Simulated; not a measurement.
# Si4Ni4Ce2, PBE: a self-consistent calculation at fixed positions

Program: an electronic-structure code (development build), plane waves with its own PAW datasets. The cell matches entry 1540265 of the Crystallography Open Database, at 1.026 times its volume per atom.

## Input

Lengths are in Å, energies in eV and positions fractional. Keys for the starting density, mixing and convergence are left out.

```yaml
crystal:
  lattice:
    - [0.0, 0.0, 9.66249261]
    - [-4.06974506, 4.06974506, 0.0]
    - [2.03487253, 2.03487253, -4.8312463]
  atoms:
    - { symbol: Si, position: [0.371, 0.0, 0.0] }
    - { symbol: Si, position: [0.871, 0.5, 0.0] }
    - { symbol: Si, position: [0.129, 0.5, 0.0] }
    - { symbol: Si, position: [0.629, 0.0, 0.0] }
    - { symbol: Ni, position: [0.0, 0.75, 0.5] }
    - { symbol: Ni, position: [0.5, 0.25, 0.5] }
    - { symbol: Ni, position: [0.0, 0.25, 0.5] }
    - { symbol: Ni, position: [0.5, 0.75, 0.5] }
    - { symbol: Ce, position: [0.0, 0.0, 0.0] }
    - { symbol: Ce, position: [0.5, 0.5, 0.0] }
kpoints:
  mp_grid: { grid: [4, 3, 6], shift: [0.5, 0.5, 0.0] }
magnetization:
  spin_polarized: true
scf:
  occupations: { method: fermi_dirac }
hamiltonian:
  pseudopotentials: { kind: paw }
  xc: pbe
basis:
  ecutwfc: 420
```

## Result

- Free energy: -39061.5151 eV per cell, -3906.1515 eV per atom (its zero depends on the PAW datasets)
- Energy extrapolated to zero smearing: -39061.2893 eV per cell
- Valence electrons: 112
- k-points at the start of the run: 24
- Spin: collinear
- Total spin moment of the cell: about -0.2 μB

Electrons near each atom are the smooth valence density's integral over a sphere (radii in Å: Si 1.40, Ni 1.38, Ce 1.40). The spheres may overlap, only waves up to 11 Å⁻¹ are summed, and the values aren't ionic charges. The spin moments are the program's own, from other spheres that don't overlap.

| Atom | Electrons | Spin moment, μB |
|---|---|---|
| Si 1 | 3.61 | 0.00 |
| Si 2 | 3.61 | 0.00 |
| Si 3 | 3.61 | 0.00 |
| Si 4 | 3.61 | 0.00 |
| Ni 5 | 17.87 | 0.00 |
| Ni 6 | 17.87 | 0.00 |
| Ni 7 | 17.87 | 0.00 |
| Ni 8 | 17.87 | 0.00 |
| Ce 9 | 9.36 | -0.09 |
| Ce 10 | 9.36 | -0.09 |

Long-wave Fourier components of the smooth valence density, as its integral over the cell times exp(-iG·r), in electrons:

| h k l | d, Å | Re | Im |
|---|---|---|---|
| 2 0 -1 | 4.831 | -48.5 | 0.00 |
| 1 1 -1 | 3.751 | 7.60 | 0.00 |
| 1 -1 -1 | 3.751 | 7.60 | 0.00 |
| 1 1 0 | 3.751 | 7.60 | 0.00 |
| 1 -1 0 | 3.751 | 7.60 | 0.00 |
| 0 0 1 | 2.878 | -41.3 | 0.00 |
| 0 2 0 | 2.878 | -41.3 | 0.00 |
| 3 1 -2 | 2.526 | 8.07 | 0.00 |
| 3 1 -1 | 2.526 | 8.07 | 0.00 |
| 3 -1 -2 | 2.526 | 8.07 | 0.00 |
| 3 -1 -1 | 2.526 | 8.07 | 0.00 |
| 2 0 0 | 2.472 | 54.7 | 0.00 |
| 2 0 -2 | 2.472 | 54.7 | 0.00 |
| 2 2 -1 | 2.472 | 54.7 | 0.00 |

This state isn't known to be the ground state. An open f shell has many self-consistent states, and a run often ends in a higher one.
